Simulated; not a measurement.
# K2SbPO6, HSE06: a self-consistent calculation at fixed positions

Program: an electronic-structure code (development build), plane waves with its own PAW datasets. The cell is a crystal's, with a point defect. It was generated, and needn't be a real material.

## Input

Lengths are in Å, energies in eV and positions fractional. Keys for the starting density, mixing and convergence are left out.

```yaml
crystal:
  lattice:
    - [2.081152, -4.762939, -0.10802]
    - [2.099324, -2.036291, -4.439429]
    - [4.728215, 4.799332, 0.104081]
  atoms:
    - { symbol: K, position: [0.680222, 0.64002, 0.096649] }
    - { symbol: K, position: [0.311537, 0.333929, 0.912935] }
    - { symbol: Sb, position: [0.320932, 0.890519, 0.492108] }
    - { symbol: P, position: [0.723836, 0.122502, 0.55507] }
    - { symbol: O, position: [0.811515, 0.724066, 0.664593] }
    - { symbol: O, position: [0.173812, 0.06916, 0.677261] }
    - { symbol: O, position: [0.406746, 0.487368, 0.658166] }
    - { symbol: O, position: [0.270572, 0.185426, 0.351852] }
    - { symbol: O, position: [0.872466, 0.905054, 0.323736] }
    - { symbol: O, position: [0.552474, 0.529288, 0.314736] }
kpoints:
  mp_grid: { grid: [3, 3, 2], shift: [0, 0, 0] }
magnetization:
  spin_polarized: false
scf:
  occupations: { method: methfessel_paxton, width: 0.0366 }
hamiltonian:
  pseudopotentials: { kind: paw }
  xc: hse06
basis:
  ecutwfc: 420
```

## Result

The hybrid ran on the mesh above. Its free energy and density were then corrected to a 5×4×3 mesh, by adding the change that a PBE run showed between the two meshes.

- Free energy: -13715.7537 eV per cell, -1371.5754 eV per atom (its zero depends on the PAW datasets)
- Valence electrons: 74
- k-points at the start of the run: 10
- Spin: not polarised

Electrons near each atom are the smooth valence density's integral over a sphere (radii in Å: K 1.40, Sb 1.40, P 1.39, O 0.95). The spheres may overlap, only waves up to 11 Å⁻¹ are summed, and the values aren't ionic charges.

| Atom | Electrons |
|---|---|
| K 1 | 8.16 |
| K 2 | 8.11 |
| Sb 3 | 14.75 |
| P 4 | 4.45 |
| O 5 | 5.65 |
| O 6 | 5.90 |
| O 7 | 5.56 |
| O 8 | 5.92 |
| O 9 | 5.59 |
| O 10 | 5.59 |

Long-wave Fourier components of the smooth valence density, as the integral over the cell of the density times exp(-iG·r), in electrons:

| h k l | d, Å | Re | Im |
|---|---|---|---|
| 0 0 1 | 6.076 | -20.1 | -0.11 |
| 1 1 0 | 4.455 | -3.08 | -8.90 |
| 0 1 0 | 4.391 | 2.64 | 6.15 |
| 1 0 -1 | 4.290 | -6.73 | 6.55 |
| 1 1 -1 | 4.097 | -3.41 | 9.35 |
| 0 1 1 | 4.043 | -11.7 | -6.79 |
| 1 0 0 | 3.986 | -12.0 | -9.66 |
| 1 1 1 | 3.238 | -10.8 | 5.17 |
| 0 1 -1 | 3.216 | -16.5 | -4.65 |
| 1 0 -2 | 3.164 | -14.6 | -6.88 |
| 0 0 2 | 3.038 | 0.12 | -0.59 |
| 1 1 -2 | 2.852 | 5.90 | -5.50 |
| 0 1 2 | 2.832 | 14.1 | 5.96 |
| 1 0 1 | 2.821 | 7.83 | 9.73 |

This state isn't known to be the ground state.
